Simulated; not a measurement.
# B3C2Y2, r2SCAN: a self-consistent calculation at fixed positions

Program: an electronic-structure code (development build), plane waves with its own PAW datasets. The cell is strained, with displaced atoms. It was generated, and needn't be a real material.

## Input

Lengths are in Å, energies in eV and positions fractional. Keys for the starting density, mixing and convergence are left out.

```yaml
crystal:
  lattice:
    - [3.381741, 0.006459, -0.018669]
    - [1.677814, -6.824538, -0.175018]
    - [0.019908, -0.08741, -3.446981]
  atoms:
    - { symbol: B, position: [0.0362, 0.985592, 0.99859] }
    - { symbol: C, position: [0.112003, 0.79512, 0.011524] }
    - { symbol: C, position: [0.896, 0.205513, 0.999143] }
    - { symbol: B, position: [0.223352, 0.577721, 0.009371] }
    - { symbol: B, position: [0.727912, 0.443466, 0.974414] }
    - { symbol: "Y", position: [0.38728, 0.273566, 0.517736] }
    - { symbol: "Y", position: [0.632865, 0.73192, 0.492414] }
kpoints:
  mp_grid: { grid: [6, 3, 5], shift: [0.5, 0.5, 0.0] }
magnetization:
  spin_polarized: false
scf:
  occupations: { method: fermi_dirac }
  lower_state_search: "off"
hamiltonian:
  pseudopotentials: { kind: paw }
  xc: r2scan
basis:
  ecutwfc: 500
```

## Result

- Free energy: -8695.4981 eV per cell, -1242.2140 eV per atom (its zero depends on the PAW datasets)
- Energy extrapolated to zero smearing: -8695.4695 eV per cell
- Valence electrons: 39
- k-points at the start of the run: 45
- Spin: not polarised

Electrons near each atom are the smooth valence density's integral over a sphere (radii in Å: B 1.15, C 1.06, Y 1.40). The spheres may overlap, only waves up to 11 Å⁻¹ are summed, and the values aren't ionic charges.

| Atom | Electrons |
|---|---|
| B 1 | 3.93 |
| C 2 | 4.62 |
| C 3 | 4.21 |
| B 4 | 3.49 |
| B 5 | 3.24 |
| Y 6 | 9.17 |
| Y 7 | 9.20 |

Long-wave Fourier components of the smooth valence density, as its integral over the cell times exp(-iG·r), in electrons:

| h k l | d, Å | Re | Im |
|---|---|---|---|
| 0 1 0 | 6.821 | -2.64 | 0.57 |
| 0 0 1 | 3.444 | -1.62 | 0.39 |
| 0 2 0 | 3.411 | -12.6 | 0.41 |
| 1 0 0 | 3.285 | -2.59 | 0.06 |
| 1 1 0 | 3.279 | 0.34 | 0.37 |
| 0 1 1 | 3.137 | 2.97 | 0.03 |
| 0 1 -1 | 3.014 | 0.58 | 0.54 |
| 1 -1 0 | 2.719 | 5.90 | -0.93 |
| 1 2 0 | 2.708 | 6.20 | -0.79 |
| 0 2 1 | 2.486 | 6.71 | -0.27 |
| 1 1 1 | 2.402 | 9.07 | -0.54 |
| 1 0 -1 | 2.378 | 9.04 | -0.37 |
| 1 0 1 | 2.376 | 9.23 | -1.01 |
| 0 2 -1 | 2.365 | 6.57 | -0.18 |

This state isn't known to be the ground state.
